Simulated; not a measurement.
# Mn2O4, r2SCAN +U: a self-consistent calculation at fixed positions

Program: an electronic-structure code (development build), plane waves with its own PAW datasets. The cell is a known structure type with other elements put in, at an estimated volume. It was generated, and needn't be a real material.

## Input

Lengths are in Å, energies in eV and positions fractional. Keys for the starting density, mixing and convergence are left out.

```yaml
crystal:
  lattice:
    - [4.35631756, 0.0, 0.0]
    - [0.0, 4.35631756, 0.0]
    - [0.0, 0.0, 2.86363265]
  atoms:
    - { symbol: Mn, position: [0.0, 0.0, 0.0], spin: 3.0 }
    - { symbol: Mn, position: [0.5, 0.5, 0.5], spin: 3.0 }
    - { symbol: O, position: [0.304, 0.304, 0.0] }
    - { symbol: O, position: [0.696, 0.696, 0.0] }
    - { symbol: O, position: [0.804, 0.196, 0.5] }
    - { symbol: O, position: [0.196, 0.804, 0.5] }
kpoints:
  mp_grid: { grid: [4, 4, 6], shift: [0.5, 0.5, 0.0] }
magnetization:
  spin_polarized: true
scf:
  occupations: { method: fermi_dirac }
hamiltonian:
  pseudopotentials: { kind: paw }
  xc: r2scan
  hubbard:
    projectors: all-electron-ortho-atomic
    sites: [{ species: Mn, l: d, u_eff: 5.74 }]
basis:
  ecutwfc: 500
```

## Result

- Free energy: -10076.6672 eV per cell, -1679.4445 eV per atom (its zero depends on the PAW datasets)
- Energy extrapolated to zero smearing: -10076.6562 eV per cell
- Valence electrons: 54
- k-points at the start of the run: 12
- Spin: collinear
- Total spin moment of the cell: about 6.0 μB

Electrons near each atom are the smooth valence density's integral over a sphere (radii in Å: Mn 1.40, O 0.95). The spheres may overlap, only waves up to 11 Å⁻¹ are summed, and the values aren't ionic charges. The spin moments are the program's own, from other spheres that don't overlap.

| Atom | Electrons | Spin moment, μB |
|---|---|---|
| Mn 1 | 15.97 | 2.91 |
| Mn 2 | 15.97 | 2.91 |
| O 3 | 5.82 | -0.17 |
| O 4 | 5.82 | -0.17 |
| O 5 | 5.82 | -0.17 |
| O 6 | 5.82 | -0.17 |

Long-wave Fourier components of the smooth valence density, as its integral over the cell times exp(-iG·r), in electrons:

| h k l | d, Å | Re | Im |
|---|---|---|---|
| 1 1 0 | 3.080 | 22.4 | 0.00 |
| 1 -1 0 | 3.080 | 22.4 | 0.00 |
| 0 1 1 | 2.393 | 12.3 | 0.00 |
| 0 1 -1 | 2.393 | 12.3 | 0.00 |
| 1 0 1 | 2.393 | 12.3 | 0.00 |
| 1 0 -1 | 2.393 | 12.3 | 0.00 |
| 0 2 0 | 2.178 | 5.62 | 0.00 |
| 2 0 0 | 2.178 | 5.62 | 0.00 |
| 1 1 1 | 2.097 | -11.6 | 0.00 |
| 1 1 -1 | 2.097 | -11.6 | 0.00 |
| 1 -1 1 | 2.097 | 11.6 | 0.00 |
| 1 -1 -1 | 2.097 | 11.6 | 0.00 |
| 1 2 0 | 1.948 | 7.01 | 0.00 |
| 1 -2 0 | 1.948 | -7.01 | 0.00 |

This state isn't known to be the ground state.
